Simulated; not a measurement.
# Pt2Al4, a composed functional: a self-consistent calculation at fixed positions

Program: an electronic-structure code (development build), plane waves with its own PAW datasets. The cell is strained, with displaced atoms. It was generated, and needn't be a real material.

## Input

Lengths are in Å, energies in eV and positions fractional. Keys for the starting density, mixing and convergence are left out.

```yaml
crystal:
  lattice:
    - [-3.056104, 6.149829, 3.036995]
    - [3.040455, 0.016195, 2.988956]
    - [3.013245, 3.031782, 0.043405]
  atoms:
    - { symbol: Pt, position: [0.988933, 0.00652, 0.004852] }
    - { symbol: Pt, position: [0.515519, 0.496786, 0.008319] }
    - { symbol: Al, position: [0.11928, 0.359241, 0.252724] }
    - { symbol: Al, position: [0.630246, 0.89656, 0.217811] }
    - { symbol: Al, position: [0.359768, 0.115776, 0.748967] }
    - { symbol: Al, position: [0.872513, 0.619418, 0.764251] }
kpoints:
  mp_grid: { grid: [3, 5, 5], shift: [0.5, 0.5, 0.5] }
magnetization:
  spin_polarized: false
scf:
  occupations: { method: fermi_dirac }
  lower_state_search: "off"
hamiltonian:
  pseudopotentials: { kind: paw }
  xc: { exchange: r2scan, correlation: pbesol }
basis:
  ecutwfc: 500
```

## Result

- Free energy: -27275.4001 eV per cell, -4545.9000 eV per atom (its zero depends on the PAW datasets)
- Energy extrapolated to zero smearing: -27275.3629 eV per cell
- Valence electrons: 48
- k-points at the start of the run: 38
- Spin: not polarised

Electrons near each atom are the smooth valence density's integral over a sphere (radii in Å: Pt 1.40, Al 1.40). The spheres may overlap, only waves up to 11 Å⁻¹ are summed, and the values aren't ionic charges.

| Atom | Electrons |
|---|---|
| Pt 1 | 17.31 |
| Pt 2 | 17.25 |
| Al 3 | 2.09 |
| Al 4 | 2.22 |
| Al 5 | 2.05 |
| Al 6 | 2.24 |

Long-wave Fourier components of the smooth valence density, as its integral over the cell times exp(-iG·r), in electrons:

| h k l | d, Å | Re | Im |
|---|---|---|---|
| 1 0 0 | 7.036 | 0.29 | 2.75 |
| 0 1 1 | 3.654 | -0.13 | -0.43 |
| 1 0 1 | 3.631 | 0.13 | 2.66 |
| 0 1 0 | 3.594 | 0.14 | -0.94 |
| 2 0 0 | 3.518 | 24.3 | -0.72 |
| 1 1 1 | 3.507 | 24.7 | -1.66 |
| 1 -1 0 | 3.481 | 24.5 | -0.10 |
| 0 0 1 | 3.439 | 24.6 | -1.02 |
| 2 0 1 | 3.049 | 19.7 | -1.72 |
| 1 -1 -1 | 3.031 | 19.9 | 0.86 |
| 1 1 0 | 2.979 | 19.9 | -0.62 |
| 2 -1 0 | 2.795 | 0.10 | 3.97 |
| 2 1 1 | 2.793 | 0.14 | 2.94 |
| 1 0 -1 | 2.736 | -0.09 | 1.48 |

This state isn't known to be the ground state.
